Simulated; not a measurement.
# Cu2F6, r2SCAN: a self-consistent calculation at fixed positions

Program: an electronic-structure code (development build), plane waves with its own PAW datasets. The cell is a known structure type with other elements put in, at an estimated volume. It was generated, and needn't be a real material.

## Input

Lengths are in Å, energies in eV and positions fractional. Keys for the starting density, mixing and convergence are left out.

```yaml
crystal:
  lattice:
    - [0.0, 3.80522316, 3.80522316]
    - [3.80522316, 0.0, 3.80522316]
    - [3.80522316, 3.80522316, 0.0]
  atoms:
    - { symbol: Cu, position: [0.0, 0.0, 0.0], spin: 2.0 }
    - { symbol: Cu, position: [0.5, 0.5, 0.5], spin: 2.0 }
    - { symbol: F, position: [0.75, 0.25, 0.25] }
    - { symbol: F, position: [0.25, 0.75, 0.75] }
    - { symbol: F, position: [0.25, 0.75, 0.25] }
    - { symbol: F, position: [0.75, 0.25, 0.75] }
    - { symbol: F, position: [0.25, 0.25, 0.75] }
    - { symbol: F, position: [0.75, 0.75, 0.25] }
kpoints:
  mp_grid: { grid: [4, 4, 4], shift: [0.0, 0.0, 0.0] }
magnetization:
  spin_polarized: true
scf:
  occupations: { method: gaussian, width: 0.0328 }
hamiltonian:
  pseudopotentials: { kind: paw }
  xc: r2scan
basis:
  ecutwfc: 500
```

## Result

- Free energy: -18116.3782 eV per cell, -2264.5473 eV per atom (its zero depends on the PAW datasets)
- Energy extrapolated to zero smearing: -18116.3782 eV per cell
- Valence electrons: 80
- k-points at the start of the run: 36 (the crystal's symmetry wasn't imposed)
- Spin: collinear
- Total spin moment of the cell: about 0.0 μB

Electrons near each atom are the smooth valence density's integral over a sphere (radii in Å: Cu 1.40, F 0.96). The spheres may overlap, only waves up to 11 Å⁻¹ are summed, and the values aren't ionic charges. The spin moments are the program's own, from other spheres that don't overlap.

| Atom | Electrons | Spin moment, μB |
|---|---|---|
| Cu 1 | 19.24 | 1.07 |
| Cu 2 | 19.24 | -1.07 |
| F 3 | 6.71 | 0.00 |
| F 4 | 6.71 | 0.00 |
| F 5 | 6.71 | 0.00 |
| F 6 | 6.71 | 0.00 |
| F 7 | 6.71 | 0.00 |
| F 8 | 6.71 | 0.00 |

Long-wave Fourier components of the smooth valence density, as its integral over the cell times exp(-iG·r), in electrons:

| h k l | d, Å | Re | Im |
|---|---|---|---|
| 0 1 1 | 3.805 | 42.8 | 0.00 |
| 1 0 1 | 3.805 | 42.8 | 0.00 |
| 1 1 0 | 3.805 | 42.8 | 0.00 |
| 0 1 -1 | 2.691 | 16.6 | 0.00 |
| 1 0 -1 | 2.691 | 16.6 | 0.00 |
| 1 1 2 | 2.691 | 16.6 | 0.00 |
| 1 2 1 | 2.691 | 16.6 | 0.00 |
| 1 -1 0 | 2.691 | 16.6 | 0.00 |
| 2 1 1 | 2.691 | 16.6 | 0.00 |
| 0 0 2 | 2.197 | -2.13 | 0.00 |
| 0 2 0 | 2.197 | -2.13 | 0.00 |
| 2 0 0 | 2.197 | -2.13 | 0.00 |
| 2 2 2 | 2.197 | -2.13 | 0.00 |
| 0 2 2 | 1.903 | 44.3 | 0.00 |

This state isn't known to be the ground state.
